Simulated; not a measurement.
# Na4O8Co2Ge2, a composed functional: a self-consistent calculation at fixed positions

Program: an electronic-structure code (development build), plane waves with its own PAW datasets. The cell is a slab in vacuum. It was generated, and needn't be a real material.

## Input

Lengths are in Å, energies in eV and positions fractional. Keys for the starting density, mixing and convergence are left out.

```yaml
crystal:
  lattice:
    - [5.309035, 0.0, 0.0]
    - [-0.134684, 5.582841, 0.0]
    - [0.0, 0.0, 22.63893846]
  atoms:
    - { symbol: Na, position: [0.486363, 0.671825, 0.62203164] }
    - { symbol: Na, position: [0.996077, 0.325922, 0.47129234] }
    - { symbol: O, position: [0.920608, 0.607958, 0.60682585] }
    - { symbol: O, position: [0.383638, 0.387757, 0.45317423] }
    - { symbol: O, position: [0.449301, 0.847502, 0.39804845] }
    - { symbol: O, position: [0.943249, 0.127199, 0.56222011] }
    - { symbol: O, position: [0.36236, 0.793169, 0.53086782] }
    - { symbol: O, position: [0.868252, 0.216643, 0.3754593] }
    - { symbol: Na, position: [0.001527, 0.832072, 0.39110826] }
    - { symbol: Na, position: [0.469015, 0.213904, 0.53899579] }
    - { symbol: Co, position: [0.014203, 0.836988, 0.55479546], spin: 3.0 }
    - { symbol: Co, position: [0.497557, 0.186144, 0.39241854], spin: 3.0 }
    - { symbol: O, position: [0.817223, 0.689445, 0.48092051] }
    - { symbol: O, position: [0.333928, 0.257901, 0.6245407] }
    - { symbol: Ge, position: [0.01657, 0.281827, 0.6222725] }
    - { symbol: Ge, position: [0.527985, 0.676097, 0.46786113] }
kpoints:
  mp_grid: { grid: [4, 3, 1], shift: [0.0, 0.0, 0.0] }
magnetization:
  spin_polarized: true
scf:
  occupations: { method: methfessel_paxton, width: 0.0277 }
hamiltonian:
  pseudopotentials: { kind: paw }
  xc: { exchange: { slater: 0.21, b88: 0.79 }, correlation: lyp }
efield:
  axis: 3
  dipole_correction: true
  amplitude: -0.002
basis:
  ecutwfc: 420
```

## Result

- Free energy: -29231.4189 eV per cell, -1826.9637 eV per atom (its zero depends on the PAW datasets)
- Energy extrapolated to zero smearing: -29231.4189 eV per cell
- Valence electrons: 146
- k-points at the start of the run: 7
- Spin: collinear
- Total spin moment of the cell: about 6.0 μB

Electrons near each atom are the smooth valence density's integral over a sphere (radii in Å: Na 1.40, O 0.95, Co 1.39, Ge 1.40). The spheres may overlap, only waves up to 11 Å⁻¹ are summed, and the values aren't ionic charges. The spin moments are the program's own, from other spheres that don't overlap.

| Atom | Electrons | Spin moment, μB |
|---|---|---|
| Na 1 | 8.32 | 0.00 |
| Na 2 | 8.53 | 0.00 |
| O 3 | 5.66 | 0.09 |
| O 4 | 5.76 | 0.11 |
| O 5 | 5.63 | 0.18 |
| O 6 | 5.95 | 0.06 |
| O 7 | 5.71 | 0.10 |
| O 8 | 5.44 | 0.53 |
| Na 9 | 8.30 | 0.00 |
| Na 10 | 8.56 | 0.00 |
| Co 11 | 17.59 | 2.11 |
| Co 12 | 16.59 | 2.38 |
| O 13 | 5.91 | 0.07 |
| O 14 | 5.72 | -0.09 |
| Ge 15 | 14.59 | -0.04 |
| Ge 16 | 15.22 | 0.00 |

Long-wave Fourier components of the smooth valence density, as its integral over the cell times exp(-iG·r), in electrons:

| h k l | d, Å | Re | Im |
|---|---|---|---|
| 0 0 1 | 22.639 | -124 | 4.22 |
| 0 0 2 | 11.319 | 70.4 | -5.57 |
| 0 0 3 | 7.546 | -10.5 | 3.59 |
| 0 0 4 | 5.660 | -29.4 | -0.52 |
| 0 1 0 | 5.583 | 3.11 | -3.26 |
| 0 1 1 | 5.420 | -4.06 | -9.04 |
| 0 1 -1 | 5.420 | -0.40 | 6.98 |
| 1 0 0 | 5.308 | 0.61 | -3.47 |
| 1 0 1 | 5.167 | 5.70 | 17.8 |
| 1 0 -1 | 5.167 | -5.67 | -12.2 |
| 0 1 2 | 5.007 | 3.44 | 19.8 |
| 0 1 -2 | 5.007 | -4.01 | 1.87 |
| 1 0 2 | 4.806 | -9.50 | -26.3 |
| 1 0 -2 | 4.806 | 6.58 | 24.2 |

This state isn't known to be the ground state.
